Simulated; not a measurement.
# YbFe3, a composed functional: a self-consistent calculation at fixed positions

Program: an electronic-structure code (development build), plane waves with its own PAW datasets. The cell is a known structure type with other elements put in, at an estimated volume. It was generated, and needn't be a real material.

## Input

Lengths are in Å, energies in eV and positions fractional. Keys for the starting density, mixing and convergence are left out.

```yaml
crystal:
  lattice:
    - [3.91145687, 0.0, 0.0]
    - [0.0, 3.91145687, 0.0]
    - [0.0, 0.0, 3.91145687]
  atoms:
    - { symbol: Yb, position: [0.0, 0.0, 0.0], spin: 1.0 }
    - { symbol: Fe, position: [0.0, 0.5, 0.5], spin: 4.0 }
    - { symbol: Fe, position: [0.5, 0.0, 0.5], spin: 4.0 }
    - { symbol: Fe, position: [0.5, 0.5, 0.0], spin: 4.0 }
kpoints:
  mp_grid: { grid: [5, 5, 5], shift: [0, 0, 0] }
magnetization:
  spin_polarized: true
scf:
  occupations: { method: fermi_dirac }
hamiltonian:
  pseudopotentials: { kind: paw }
  xc:
    exchange: hjs_pbesol
    correlation: pbesol
    exx: { coeff: 0.333, omega: 0.25 }
basis:
  ecutwfc: 420
```

## Result

- Free energy: -27091.8374 eV per cell, -6772.9593 eV per atom (its zero depends on the PAW datasets)
- Energy extrapolated to zero smearing: -27091.8108 eV per cell
- Valence electrons: 72
- k-points at the start of the run: 10
- Spin: collinear
- Total spin moment of the cell: about 8.4 μB

Electrons near each atom are the smooth valence density's integral over a sphere (radii in Å: Yb 1.40, Fe 1.40). The spheres may overlap, only waves up to 11 Å⁻¹ are summed, and the values aren't ionic charges. The spin moments are the program's own, from other spheres that don't overlap.

| Atom | Electrons | Spin moment, μB |
|---|---|---|
| Yb 1 | 22.28 | 0.59 |
| Fe 2 | 15.58 | 2.92 |
| Fe 3 | 15.55 | 2.99 |
| Fe 4 | 15.60 | 2.81 |

Long-wave Fourier components of the smooth valence density, as its integral over the cell times exp(-iG·r), in electrons:

| h k l | d, Å | Re | Im |
|---|---|---|---|
| 0 0 1 | 3.912 | 5.79 | 0.00 |
| 0 1 0 | 3.912 | 5.74 | 0.00 |
| 1 0 0 | 3.912 | 5.73 | 0.00 |
| 0 1 1 | 2.766 | 4.56 | 0.00 |
| 0 1 -1 | 2.766 | 4.56 | 0.00 |
| 1 0 1 | 2.766 | 4.51 | 0.00 |
| 1 0 -1 | 2.766 | 4.51 | 0.00 |
| 1 1 0 | 2.766 | 4.57 | 0.00 |
| 1 -1 0 | 2.766 | 4.59 | 0.00 |
| 1 1 1 | 2.258 | 41.1 | 0.00 |
| 1 1 -1 | 2.258 | 41.1 | 0.00 |
| 1 -1 1 | 2.258 | 41.2 | 0.00 |
| 1 -1 -1 | 2.258 | 41.2 | 0.00 |
| 0 0 2 | 1.956 | 36.1 | 0.00 |

This state isn't known to be the ground state.
